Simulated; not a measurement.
# Ni3Sn3Yb3, PBE: a self-consistent calculation at fixed positions

Program: an electronic-structure code (development build), plane waves with its own PAW datasets. The cell is a known structure type with other elements put in, then strained and with its atoms displaced. It was generated, and needn't be a real material.

## Input

Lengths are in Å, energies in eV and positions fractional. Keys for the starting density, mixing and convergence are left out.

```yaml
crystal:
  lattice:
    - [2.361521, 4.095053, -0.01068]
    - [-2.358402, 4.093252, -0.004015]
    - [-0.015122, -0.01925, 10.759051]
  atoms:
    - { symbol: Ni, position: [0.334619, 0.332573, 0.195085] }
    - { symbol: Ni, position: [0.361792, 0.318087, 0.820056] }
    - { symbol: Sn, position: [0.326521, 0.3356, 0.503723] }
    - { symbol: Yb, position: [0.986626, 0.014041, 0.330075] }
    - { symbol: Yb, position: [0.990865, 0.022221, 0.673017] }
    - { symbol: Yb, position: [0.020695, 0.984906, 0.980666] }
    - { symbol: Ni, position: [0.661042, 0.647289, 0.50423] }
    - { symbol: Sn, position: [0.649916, 0.687467, 0.141833] }
    - { symbol: Sn, position: [0.673725, 0.653623, 0.860408] }
kpoints:
  mp_grid: { grid: [5, 5, 2], shift: [0.0, 0.5, 0.0] }
magnetization:
  spin_polarized: false
scf:
  occupations: { method: fermi_dirac }
  lower_state_search: "off"
hamiltonian:
  pseudopotentials: { kind: paw }
  xc: pbe
basis:
  ecutwfc: 420
```

## Result

- Free energy: -76980.3538 eV per cell, -8553.3726 eV per atom (its zero depends on the PAW datasets)
- Energy extrapolated to zero smearing: -76980.0918 eV per cell
- Valence electrons: 168
- k-points at the start of the run: 26
- Spin: not polarised

Electrons near each atom are the smooth valence density's integral over a sphere (radii in Å: Ni 1.38, Sn 1.40, Yb 1.40). The spheres may overlap, only waves up to 11 Å⁻¹ are summed, and the values aren't ionic charges.

| Atom | Electrons |
|---|---|
| Ni 1 | 17.32 |
| Ni 2 | 17.37 |
| Sn 3 | 12.31 |
| Yb 4 | 21.96 |
| Yb 5 | 21.99 |
| Yb 6 | 22.08 |
| Ni 7 | 17.35 |
| Sn 8 | 12.30 |
| Sn 9 | 12.40 |

Long-wave Fourier components of the smooth valence density, as its integral over the cell times exp(-iG·r), in electrons:

| h k l | d, Å | Re | Im |
|---|---|---|---|
| 0 0 1 | 10.759 | 0.49 | 3.04 |
| 0 0 2 | 5.380 | -2.45 | 6.33 |
| 1 1 0 | 4.094 | 22.0 | 1.55 |
| 1 0 0 | 4.090 | 15.6 | -3.49 |
| 0 1 0 | 4.088 | 18.7 | -8.58 |
| 1 1 -1 | 3.831 | -1.69 | 1.47 |
| 1 0 -1 | 3.829 | 1.77 | -8.01 |
| 0 1 1 | 3.822 | 5.32 | 2.66 |
| 1 1 1 | 3.822 | 1.66 | 9.10 |
| 0 1 -1 | 3.821 | 2.40 | -1.29 |
| 1 0 1 | 3.818 | -1.76 | -5.00 |
| 0 0 3 | 3.586 | -14.9 | 11.5 |
| 1 1 -2 | 3.264 | 2.15 | -25.5 |
| 1 0 -2 | 3.263 | -0.96 | 10.5 |

This state isn't known to be the ground state.
